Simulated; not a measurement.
# Pd2Cs2Se6Zn2, PBE: a self-consistent calculation at fixed positions

Program: an electronic-structure code (development build), plane waves with its own PAW datasets. The cell is a known structure type with other elements put in, then strained and with its atoms displaced. It was generated, and needn't be a real material.

## Input

Lengths are in Å, energies in eV and positions fractional. Keys for the starting density, mixing and convergence are left out.

```yaml
crystal:
  lattice:
    - [4.048759, -0.008736, -0.009092]
    - [2.041258, -7.786563, 0.022489]
    - [0.024051, 0.037014, -10.80881]
  atoms:
    - { symbol: Pd, position: [0.010476, 0.997175, 0.994849] }
    - { symbol: Pd, position: [0.984026, 0.005669, 0.49529] }
    - { symbol: Cs, position: [0.740229, 0.521474, 0.750006] }
    - { symbol: Cs, position: [0.267058, 0.476619, 0.251605] }
    - { symbol: Se, position: [0.381089, 0.237612, 0.940739] }
    - { symbol: Se, position: [0.620278, 0.766442, 0.444902] }
    - { symbol: Se, position: [0.612665, 0.76998, 0.050101] }
    - { symbol: Se, position: [0.375509, 0.233211, 0.559709] }
    - { symbol: Se, position: [0.049603, 0.895371, 0.747731] }
    - { symbol: Se, position: [0.942952, 0.113645, 0.246442] }
    - { symbol: Zn, position: [0.459884, 0.072855, 0.745217] }
    - { symbol: Zn, position: [0.528988, 0.91921, 0.250223] }
kpoints:
  mp_grid: { grid: [5, 3, 2], shift: [0.0, 0.0, 0.0] }
magnetization:
  spin_polarized: false
scf:
  occupations: { method: methfessel_paxton, width: 0.0691 }
  lower_state_search: "off"
hamiltonian:
  pseudopotentials: { kind: paw }
  xc: pbe
basis:
  ecutwfc: 420
```

## Result

- Free energy: -64746.1275 eV per cell, -5395.5106 eV per atom (its zero depends on the PAW datasets)
- Energy extrapolated to zero smearing: -64746.1245 eV per cell
- Valence electrons: 174
- k-points at the start of the run: 16
- Spin: not polarised

Electrons near each atom are the smooth valence density's integral over a sphere (radii in Å: Pd 1.40, Cs 1.40, Se 1.40, Zn 1.40). The spheres may overlap, only waves up to 11 Å⁻¹ are summed, and the values aren't ionic charges.

| Atom | Electrons |
|---|---|
| Pd 1 | 16.92 |
| Pd 2 | 16.92 |
| Cs 3 | 6.70 |
| Cs 4 | 6.70 |
| Se 5 | 14.88 |
| Se 6 | 14.89 |
| Se 7 | 14.89 |
| Se 8 | 14.93 |
| Se 9 | 14.99 |
| Se 10 | 14.96 |
| Zn 11 | 11.43 |
| Zn 12 | 11.32 |

Long-wave Fourier components of the smooth valence density, as its integral over the cell times exp(-iG·r), in electrons:

| h k l | d, Å | Re | Im |
|---|---|---|---|
| 0 0 1 | 10.809 | -0.15 | 1.30 |
| 0 1 0 | 7.782 | 68.1 | -0.64 |
| 0 1 -1 | 6.336 | -9.89 | 0.03 |
| 0 1 1 | 6.295 | 9.47 | 1.41 |
| 0 0 2 | 5.404 | 12.5 | 1.06 |
| 0 1 -2 | 4.453 | 6.48 | 1.27 |
| 0 1 2 | 4.425 | 4.18 | 1.43 |
| 1 1 0 | 3.922 | -5.64 | -1.17 |
| 1 0 0 | 3.914 | -5.09 | -0.22 |
| 0 2 0 | 3.891 | 2.42 | 0.97 |
| 1 1 1 | 3.690 | -15.0 | -2.66 |
| 1 0 1 | 3.688 | 14.9 | -1.97 |
| 1 1 -1 | 3.684 | 16.9 | -0.36 |
| 1 0 -1 | 3.673 | -15.6 | -2.00 |

This state isn't known to be the ground state.
